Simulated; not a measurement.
# TeCoO3, PBE with spin-orbit coupling: a self-consistent calculation at fixed positions

Program: an electronic-structure code (development build), plane waves with its own PAW datasets. The cell is a crystal's, with a point defect. It was generated, and needn't be a real material.

## Input

Lengths are in Å, energies in eV and positions fractional. Keys for the starting density, mixing and convergence are left out.

```yaml
crystal:
  lattice:
    - [3.843908, 0.000343, -0.009606]
    - [0.000343, 3.926435, -0.028269]
    - [-0.009606, -0.028269, 3.851498]
  atoms:
    - { symbol: Te, position: [0.005552, 0.01126, 0.993686] }
    - { symbol: Co, position: [0.509418, 0.475384, 0.490095], spin: 3, spin_axis: [-0.00249, -0.00734, 0.99997] }
    - { symbol: O, position: [0.503867, 0.491832, 0.985284] }
    - { symbol: O, position: [0.007186, 0.51467, 0.497154] }
    - { symbol: O, position: [0.485456, 0.997279, 0.502167] }
kpoints:
  mp_grid: { grid: [5, 5, 5], shift: [0.5, 0.0, 0.5] }
magnetization:
  noncollinear: true
  spin_orbit: true
scf:
  occupations: { method: fermi_dirac, width: 0.0178 }
hamiltonian:
  pseudopotentials: { kind: paw_fr }
  xc: pbe
basis:
  ecutwfc: 420
```

## Result

- Free energy: -13805.8282 eV per cell, -2761.1656 eV per atom (its zero depends on the PAW datasets)
- Energy extrapolated to zero smearing: -13805.8268 eV per cell
- Valence electrons: 51
- k-points at the start of the run: 125
- Spin: spinor wavefunctions
- Total spin moment of the cell: about (1.0, -0.1, 0.5) μB

Electrons near each atom are the smooth valence density's integral over a sphere (radii in Å: Te 1.40, Co 1.39, O 0.95). The spheres may overlap, only waves up to 11 Å⁻¹ are summed, and the values aren't ionic charges. The spin moments are the program's own, under a smooth weight round each atom that overlaps its neighbours', so an atom can show some of a neighbour's spin and they needn't add up to the total.

| Atom | Electrons | Spin moment (x, y, z), μB |
|---|---|---|
| Te 1 | 13.54 | -0.09, 0.01, -0.04 |
| Co 2 | 17.60 | 1.06, -0.11, 0.54 |
| O 3 | 5.56 | 0.13, -0.01, 0.07 |
| O 4 | 5.56 | 0.13, -0.01, 0.07 |
| O 5 | 5.55 | 0.09, -0.01, 0.04 |

Long-wave Fourier components of the smooth valence density, as the integral over the cell of the density times exp(-iG·r), in electrons:

| h k l | d, Å | Re | Im |
|---|---|---|---|
| 0 1 0 | 3.926 | -7.62 | -2.64 |
| 0 0 1 | 3.851 | -7.77 | 0.02 |
| 1 0 0 | 3.844 | -7.73 | -0.13 |
| 0 1 -1 | 2.769 | 16.2 | -0.25 |
| 1 1 0 | 2.747 | 16.2 | 0.48 |
| 1 -1 0 | 2.747 | 16.0 | -3.05 |
| 0 1 1 | 2.729 | 15.9 | 1.38 |
| 1 0 -1 | 2.727 | 16.1 | -0.89 |
| 1 0 1 | 2.714 | 16.1 | 0.23 |
| 1 1 -1 | 2.251 | 6.66 | -1.70 |
| 1 -1 1 | 2.243 | 6.85 | 2.61 |
| 1 -1 -1 | 2.229 | 7.03 | 2.66 |
| 1 1 1 | 2.222 | 6.71 | -1.77 |
| 0 2 0 | 1.963 | 23.3 | 1.90 |

This state isn't known to be the ground state.
